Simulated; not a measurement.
# NdB2Ru3, PBE: a self-consistent calculation at fixed positions

Program: an electronic-structure code (development build), plane waves with its own PAW datasets. The cell matches entry 4331428 of the Crystallography Open Database, at 1.019 times its volume per atom.

## Input

Lengths are in Å, energies in eV and positions fractional. Keys for the starting density, mixing and convergence are left out.

```yaml
crystal:
  lattice:
    - [5.572653, 0.0, 0.0]
    - [-2.786326, 4.82606, 0.0]
    - [0.0, 0.0, 3.028834]
  atoms:
    - { symbol: Nd, position: [0.0, 0.0, 0.0] }
    - { symbol: B, position: [0.3333, 0.6667, 0.0] }
    - { symbol: B, position: [0.6666, 0.3333, 0.0] }
    - { symbol: Ru, position: [0.5, 0.0, 0.5] }
    - { symbol: Ru, position: [0.5, 0.5, 0.5] }
    - { symbol: Ru, position: [0.0, 0.5, 0.5] }
kpoints:
  mp_grid: { grid: [4, 4, 6], shift: [0.0, 0.0, 0.0] }
magnetization:
  spin_polarized: false
scf:
  occupations: { method: fermi_dirac, width: 0.0164 }
  lower_state_search: "off"
hamiltonian:
  pseudopotentials: { kind: paw }
  xc: pbe
basis:
  ecutwfc: 420
```

## Result

- Free energy: -25280.1816 eV per cell, -4213.3636 eV per atom (its zero depends on the PAW datasets)
- Energy extrapolated to zero smearing: -25280.1777 eV per cell
- Valence electrons: 68
- k-points at the start of the run: 28
- Spin: not polarised

Electrons near each atom are the smooth valence density's integral over a sphere (radii in Å: Nd 1.40, B 1.15, Ru 1.40). The spheres may overlap, only waves up to 11 Å⁻¹ are summed, and the values aren't ionic charges.

| Atom | Electrons |
|---|---|
| Nd 1 | 11.65 |
| B 2 | 3.10 |
| B 3 | 3.10 |
| Ru 4 | 15.43 |
| Ru 5 | 15.43 |
| Ru 6 | 15.43 |

Long-wave Fourier components of the smooth valence density, as its integral over the cell times exp(-iG·r), in electrons:

| h k l | d, Å | Re | Im |
|---|---|---|---|
| 0 1 0 | 4.826 | -5.12 | 0.00 |
| 1 0 0 | 4.826 | -5.12 | 0.00 |
| 1 -1 0 | 4.826 | -5.12 | 0.00 |
| 0 0 1 | 3.029 | -19.8 | 0.00 |
| 1 1 0 | 2.786 | -0.84 | 0.00 |
| 1 -2 0 | 2.786 | -0.84 | 0.00 |
| 2 -1 0 | 2.786 | -0.84 | 0.00 |
| 0 1 1 | 2.565 | 12.3 | 0.00 |
| 0 1 -1 | 2.565 | 12.3 | 0.00 |
| 1 0 1 | 2.565 | 12.3 | 0.00 |
| 1 0 -1 | 2.565 | 12.3 | 0.00 |
| 1 -1 1 | 2.565 | 12.3 | 0.00 |
| 1 -1 -1 | 2.565 | 12.3 | 0.00 |
| 0 2 0 | 2.413 | 26.4 | 0.00 |

This state isn't known to be the ground state.
